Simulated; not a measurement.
# Li4Co2Sn2S8, PBE: a self-consistent calculation at fixed positions

Program: an electronic-structure code (development build), plane waves with its own PAW datasets. The cell matches entry 4342512 of the Crystallography Open Database, at 0.974 times its volume per atom.

## Input

Lengths are in Å, energies in eV and positions fractional. Keys for the starting density, mixing and convergence are left out.

```yaml
crystal:
  lattice:
    - [6.286904, 0.0, 0.0]
    - [0.0, 6.658775, 0.0]
    - [0.001645, 0.0, 7.869929]
  atoms:
    - { symbol: Li, position: [0.296, 0.1626, 0.447] }
    - { symbol: Li, position: [0.796, 0.8374, 0.947] }
    - { symbol: Li, position: [0.308, 0.66, 0.207] }
    - { symbol: Li, position: [0.808, 0.34, 0.707] }
    - { symbol: Co, position: [0.7995, 0.32729, 0.2065] }
    - { symbol: Co, position: [0.2995, 0.67271, 0.7065] }
    - { symbol: Sn, position: [0.29901, 0.17253, 0.95221] }
    - { symbol: Sn, position: [0.79901, 0.82747, 0.45221] }
    - { symbol: S, position: [0.4287, 0.3297, 0.1985] }
    - { symbol: S, position: [0.9287, 0.6703, 0.6985] }
    - { symbol: S, position: [0.9231, 0.183, 0.9564] }
    - { symbol: S, position: [0.4231, 0.817, 0.4564] }
    - { symbol: S, position: [0.4177, 0.837, 0.9502] }
    - { symbol: S, position: [0.9177, 0.163, 0.4502] }
    - { symbol: S, position: [0.424, 0.342, 0.7082] }
    - { symbol: S, position: [0.924, 0.658, 0.2082] }
kpoints:
  mp_grid: { grid: [3, 3, 3], shift: [0.0, 0.5, 0.0] }
magnetization:
  spin_polarized: false
scf:
  occupations: { method: fermi_dirac }
  lower_state_search: "off"
hamiltonian:
  pseudopotentials: { kind: paw }
  xc: pbe
basis:
  ecutwfc: 420
```

## Result

- Free energy: -30345.0447 eV per cell, -1896.5653 eV per atom (its zero depends on the PAW datasets)
- Energy extrapolated to zero smearing: -30344.6847 eV per cell
- Valence electrons: 122
- k-points at the start of the run: 10
- Spin: not polarised

Electrons near each atom are the smooth valence density's integral over a sphere (radii in Å: Li 1.40, Co 1.39, Sn 1.40, S 1.32). The spheres may overlap, only waves up to 11 Å⁻¹ are summed, and the values aren't ionic charges.

| Atom | Electrons |
|---|---|
| Li 1 | 2.87 |
| Li 2 | 2.87 |
| Li 3 | 3.01 |
| Li 4 | 3.01 |
| Co 5 | 16.50 |
| Co 6 | 16.50 |
| Sn 7 | 12.51 |
| Sn 8 | 12.51 |
| S 9 | 5.43 |
| S 10 | 5.43 |
| S 11 | 5.42 |
| S 12 | 5.42 |
| S 13 | 5.41 |
| S 14 | 5.41 |
| S 15 | 5.39 |
| S 16 | 5.39 |

Long-wave Fourier components of the smooth valence density, as its integral over the cell times exp(-iG·r), in electrons:

| h k l | d, Å | Re | Im |
|---|---|---|---|
| 0 1 0 | 6.659 | -4.48 | 0.00 |
| 0 1 1 | 5.083 | -17.6 | -22.1 |
| 0 1 -1 | 5.083 | 17.6 | -22.1 |
| 1 0 1 | 4.912 | 25.0 | -18.5 |
| 1 0 -1 | 4.912 | -31.7 | -0.53 |
| 1 1 0 | 4.571 | 7.43 | -2.69 |
| 1 -1 0 | 4.571 | -7.43 | 2.69 |
| 1 1 1 | 3.953 | -11.6 | -7.01 |
| 1 -1 1 | 3.953 | -11.6 | -7.01 |
| 1 1 -1 | 3.953 | 4.82 | -12.2 |
| 1 -1 -1 | 3.953 | 4.82 | -12.2 |
| 0 0 2 | 3.935 | -8.22 | -3.12 |
| 0 1 2 | 3.388 | 31.3 | 20.4 |
| 0 1 -2 | 3.388 | 31.3 | -20.4 |

This state isn't known to be the ground state.
